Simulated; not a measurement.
# Cu4Sn5Sm2, PBE: a self-consistent calculation at fixed positions

Program: an electronic-structure code (development build), plane waves with its own PAW datasets. The cell is strained, with displaced atoms. It was generated, and needn't be a real material.

## Input

Lengths are in Å, energies in eV and positions fractional. Keys for the starting density, mixing and convergence are left out.

```yaml
crystal:
  lattice:
    - [-0.007206, 4.54559, -0.036611]
    - [4.446036, -0.007206, 0.060925]
    - [2.047043, 2.372774, -12.792849]
  atoms:
    - { symbol: Cu, position: [0.442265, 0.447594, 0.112457] }
    - { symbol: Sn, position: [0.129318, 0.137513, 0.708037] }
    - { symbol: Cu, position: [0.542359, 0.543507, 0.918312] }
    - { symbol: Sm, position: [0.673188, 0.689305, 0.642065] }
    - { symbol: Sm, position: [0.988818, 0.967698, 0.004175] }
    - { symbol: Sn, position: [0.275224, 0.770998, 0.428475] }
    - { symbol: Sn, position: [0.776082, 0.32179, 0.418604] }
    - { symbol: Sn, position: [0.40551, 0.898887, 0.200962] }
    - { symbol: Sn, position: [0.936518, 0.418003, 0.204881] }
    - { symbol: Cu, position: [0.081704, 0.572293, 0.812709] }
    - { symbol: Cu, position: [0.580096, 0.13185, 0.80706] }
kpoints:
  mp_grid: { grid: [4, 4, 2], shift: [0.0, 0.0, 0.0] }
magnetization:
  spin_polarized: false
scf:
  occupations: { method: fermi_dirac }
  lower_state_search: "off"
hamiltonian:
  pseudopotentials: { kind: paw }
  xc: pbe
basis:
  ecutwfc: 420
```

## Result

- Free energy: -73103.4177 eV per cell, -6645.7652 eV per atom (its zero depends on the PAW datasets)
- Energy extrapolated to zero smearing: -73102.5485 eV per cell
- Valence electrons: 178
- k-points at the start of the run: 20
- Spin: not polarised

Electrons near each atom are the smooth valence density's integral over a sphere (radii in Å: Cu 1.40, Sn 1.40, Sm 1.40). The spheres may overlap, only waves up to 11 Å⁻¹ are summed, and the values aren't ionic charges.

| Atom | Electrons |
|---|---|
| Cu 1 | 18.82 |
| Sn 2 | 12.46 |
| Cu 3 | 18.39 |
| Sm 4 | 13.68 |
| Sm 5 | 13.58 |
| Sn 6 | 12.17 |
| Sn 7 | 12.22 |
| Sn 8 | 12.39 |
| Sn 9 | 12.39 |
| Cu 10 | 18.49 |
| Cu 11 | 18.49 |

Long-wave Fourier components of the smooth valence density, as the integral over the cell of the density times exp(-iG·r), in electrons:

| h k l | d, Å | Re | Im |
|---|---|---|---|
| 0 0 1 | 12.800 | 30.3 | 18.1 |
| 0 0 2 | 6.400 | -20.1 | 8.19 |
| 1 0 1 | 4.488 | -19.9 | -1.54 |
| 1 0 0 | 4.463 | -17.2 | -0.13 |
| 0 1 0 | 4.399 | -25.5 | 1.17 |
| 0 1 1 | 4.359 | -13.4 | -0.19 |
| 0 0 3 | 4.267 | -27.8 | -22.3 |
| 1 0 2 | 4.039 | -9.84 | 9.48 |
| 0 1 -1 | 3.987 | -12.4 | -8.60 |
| 1 0 -1 | 3.985 | -5.20 | -7.91 |
| 0 1 2 | 3.899 | -2.70 | 8.82 |
| 1 0 3 | 3.426 | 1.04 | 2.71 |
| 0 1 -2 | 3.402 | -3.76 | 15.4 |
| 1 0 -2 | 3.372 | -0.10 | 2.82 |

This state isn't known to be the ground state. Spin polarisation was switched off, and a magnetic state may lie much lower.
